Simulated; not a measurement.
# Tl2Na2, LDA: a self-consistent calculation at fixed positions

Program: an electronic-structure code (development build), plane waves with its own PAW datasets. The cell is a known structure type with other elements put in, at an estimated volume, with no exact symmetry. It was generated, and needn't be a real material.

## Input

Lengths are in Å, energies in eV and positions fractional. Keys for the starting density, mixing and convergence are left out.

```yaml
crystal:
  lattice:
    - [0.01303013, 3.62849965, 3.5985012]
    - [3.61594586, 7.511e-05, 3.61145721]
    - [3.59840039, 3.62390921, 0.01762057]
  atoms:
    - { symbol: Tl, position: [0.520657, 0.505975, 0.494423] }
    - { symbol: Tl, position: [0.764422, 0.754485, 0.740567] }
    - { symbol: Na, position: [0.986609, 0.98228, 0.005391] }
    - { symbol: Na, position: [0.251407, 0.273669, 0.248548] }
kpoints:
  mp_grid: { grid: [4, 4, 4], shift: [0.0, 0.0, 0.5] }
magnetization:
  spin_polarized: false
scf:
  occupations: { method: fermi_dirac, width: 0.1112 }
  lower_state_search: "off"
hamiltonian:
  pseudopotentials: { kind: paw }
  xc: lda
basis:
  ecutwfc: 420
```

## Result

- Free energy: -25227.0374 eV per cell, -6306.7594 eV per atom (its zero depends on the PAW datasets)
- Energy extrapolated to zero smearing: -25227.0129 eV per cell
- Valence electrons: 44
- k-points at the start of the run: 32
- Spin: not polarised

Electrons near each atom are the smooth valence density's integral over a sphere (radii in Å: Tl 1.40, Na 1.40). The spheres may overlap, only waves up to 11 Å⁻¹ are summed, and the values aren't ionic charges.

| Atom | Electrons |
|---|---|
| Tl 1 | 11.37 |
| Tl 2 | 11.37 |
| Na 3 | 8.35 |
| Na 4 | 8.34 |

Long-wave Fourier components of the smooth valence density, as its integral over the cell times exp(-iG·r), in electrons:

| h k l | d, Å | Re | Im |
|---|---|---|---|
| 1 1 1 | 4.178 | -1.24 | 0.58 |
| 0 1 0 | 4.178 | -2.65 | 3.02 |
| 1 0 0 | 4.157 | -0.93 | 3.53 |
| 0 0 1 | 4.150 | -2.22 | 1.15 |
| 1 0 1 | 3.626 | -0.04 | -0.17 |
| 0 1 1 | 3.601 | 0.05 | 1.26 |
| 1 1 0 | 3.596 | -0.10 | 2.11 |
| 1 -1 0 | 2.557 | 23.5 | -0.18 |
| 1 2 1 | 2.555 | 22.9 | -1.58 |
| 2 1 1 | 2.555 | 23.0 | -1.76 |
| 1 1 2 | 2.553 | 23.4 | -0.62 |
| 0 1 -1 | 2.552 | 23.4 | -0.98 |
| 1 0 -1 | 2.534 | 23.2 | -1.13 |
| 2 1 2 | 2.185 | 0.81 | 0.97 |

This state isn't known to be the ground state.
